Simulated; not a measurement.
# NbF6K2, r2SCAN: a self-consistent calculation at fixed positions

Program: an electronic-structure code (development build), plane waves with its own PAW datasets. The cell is a known structure type with other elements put in, then strained and with its atoms displaced. It was generated, and needn't be a real material.

## Input

Lengths are in Å, energies in eV and positions fractional. Keys for the starting density, mixing and convergence are left out.

```yaml
crystal:
  lattice:
    - [3.17906, 5.313973, -0.014119]
    - [-3.057407, 5.243736, 0.138718]
    - [-0.120074, 0.056516, 4.674267]
  atoms:
    - { symbol: Nb, position: [0.003549, 0.012064, 0.002021] }
    - { symbol: F, position: [0.148708, 0.727241, 0.209453] }
    - { symbol: F, position: [0.134069, 0.147494, 0.206633] }
    - { symbol: F, position: [0.728041, 0.140426, 0.183832] }
    - { symbol: F, position: [0.861134, 0.271265, 0.788172] }
    - { symbol: F, position: [0.27017, 0.870977, 0.796131] }
    - { symbol: F, position: [0.867126, 0.854617, 0.819263] }
    - { symbol: K, position: [0.3304, 0.323954, 0.694999] }
    - { symbol: K, position: [0.668951, 0.664559, 0.291984] }
kpoints:
  mp_grid: { grid: [4, 4, 4], shift: [0.5, 0.0, 0.0] }
magnetization:
  spin_polarized: false
scf:
  occupations: { method: fermi_dirac, width: 0.1473 }
  lower_state_search: "off"
hamiltonian:
  pseudopotentials: { kind: paw }
  xc: r2scan
basis:
  ecutwfc: 500
```

## Result

- Free energy: -12511.8969 eV per cell, -1390.2108 eV per atom (its zero depends on the PAW datasets)
- Energy extrapolated to zero smearing: -12511.7558 eV per cell
- Valence electrons: 73
- k-points at the start of the run: 32
- Spin: not polarised

Electrons near each atom are the smooth valence density's integral over a sphere (radii in Å: Nb 1.40, F 0.96, K 1.40). The spheres may overlap, only waves up to 11 Å⁻¹ are summed, and the values aren't ionic charges.

| Atom | Electrons |
|---|---|
| Nb 1 | 15.27 |
| F 2 | 6.90 |
| F 3 | 6.93 |
| F 4 | 6.91 |
| F 5 | 6.99 |
| F 6 | 6.89 |
| F 7 | 6.88 |
| K 8 | 7.79 |
| K 9 | 7.79 |

Long-wave Fourier components of the smooth valence density, as its integral over the cell times exp(-iG·r), in electrons:

| h k l | d, Å | Re | Im |
|---|---|---|---|
| 1 0 0 | 5.421 | 18.3 | -0.54 |
| 0 1 0 | 5.310 | 18.0 | -1.28 |
| 1 1 0 | 5.277 | 17.6 | -1.66 |
| 0 0 1 | 4.669 | 17.3 | -0.34 |
| 0 1 1 | 3.607 | 18.1 | 0.77 |
| 1 0 -1 | 3.594 | 10.2 | 1.35 |
| 1 1 1 | 3.540 | 10.1 | -0.23 |
| 1 0 1 | 3.484 | 16.5 | 1.56 |
| 1 1 -1 | 3.454 | 16.6 | 0.82 |
| 0 1 -1 | 3.413 | 10.2 | -0.68 |
| 1 -1 0 | 3.115 | 9.57 | 0.00 |
| 2 1 0 | 3.095 | 9.36 | -0.68 |
| 1 2 0 | 3.033 | 8.97 | -0.78 |
| 2 0 0 | 2.711 | -12.4 | -0.25 |

This state isn't known to be the ground state.
